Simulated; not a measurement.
# La2Co2InC, PBEsol with spin-orbit coupling: a self-consistent calculation at fixed positions

Program: an electronic-structure code (development build), plane waves with its own PAW datasets. The cell is a known structure type with other elements put in, at an estimated volume. It was generated, and needn't be a real material.

## Input

Lengths are in Å, energies in eV and positions fractional. Keys for the starting density, mixing and convergence are left out.

```yaml
crystal:
  lattice:
    - [-2.129203, 3.112359, 4.626225]
    - [4.258406, 0.0, 0.0]
    - [2.129203, 3.112359, -4.626225]
  atoms:
    - { symbol: La, position: [0.18923, 0.68923, 0.81077] }
    - { symbol: La, position: [0.81077, 0.31077, 0.18923] }
    - { symbol: Co, position: [0.29332, 0.0, 0.29332], spin: 3, spin_axis: [0.35674, 0.52147, -0.77511] }
    - { symbol: Co, position: [0.70668, 0.0, 0.70668], spin: 3, spin_axis: [0.35674, 0.52147, -0.77511] }
    - { symbol: In, position: [0.5, 0.5, 0.5] }
    - { symbol: C, position: [0.0, 0.0, 0.0] }
kpoints:
  mp_grid: { grid: [4, 5, 4], shift: [0.5, 0.5, 0.5] }
magnetization:
  noncollinear: true
  spin_orbit: true
scf:
  occupations: { method: fermi_dirac }
hamiltonian:
  pseudopotentials: { kind: paw_fr }
  xc: pbesol
basis:
  ecutwfc: 420
```

## Result

- Free energy: -28295.0279 eV per cell, -4715.8380 eV per atom (its zero depends on the PAW datasets)
- Energy extrapolated to zero smearing: -28294.9488 eV per cell
- Valence electrons: 73
- k-points at the start of the run: 40
- Spin: spinor wavefunctions, with every site's spin moment under 0.01 μB

Electrons near each atom are the smooth valence density's integral over a sphere (radii in Å: La 1.40, Co 1.39, In 1.40, C 1.06). The spheres may overlap, only waves up to 11 Å⁻¹ are summed, and the values aren't ionic charges.

| Atom | Electrons |
|---|---|
| La 1 | 8.19 |
| La 2 | 8.19 |
| Co 3 | 17.10 |
| Co 4 | 17.10 |
| In 5 | 11.86 |
| C 6 | 3.82 |

Long-wave Fourier components of the smooth valence density, as its integral over the cell times exp(-iG·r), in electrons:

| h k l | d, Å | Re | Im |
|---|---|---|---|
| 0 0 1 | 5.165 | -9.84 | 0.00 |
| 1 0 0 | 5.165 | -9.84 | 0.00 |
| 1 0 -1 | 4.626 | 33.3 | 0.00 |
| 0 1 0 | 3.868 | 17.7 | 0.00 |
| 1 -1 -1 | 3.868 | 17.7 | 0.00 |
| 0 1 1 | 3.515 | -6.16 | 0.00 |
| 1 -1 0 | 3.515 | -6.16 | 0.00 |
| 1 0 1 | 3.112 | -3.25 | 0.00 |
| 0 1 -1 | 2.799 | 7.83 | 0.00 |
| 1 1 0 | 2.799 | 7.83 | 0.00 |
| 1 -1 -2 | 2.799 | 7.83 | 0.00 |
| 2 -1 -1 | 2.799 | 7.83 | 0.00 |
| 1 0 -2 | 2.764 | -17.6 | 0.00 |
| 2 0 -1 | 2.764 | -17.6 | 0.00 |

This state isn't known to be the ground state.
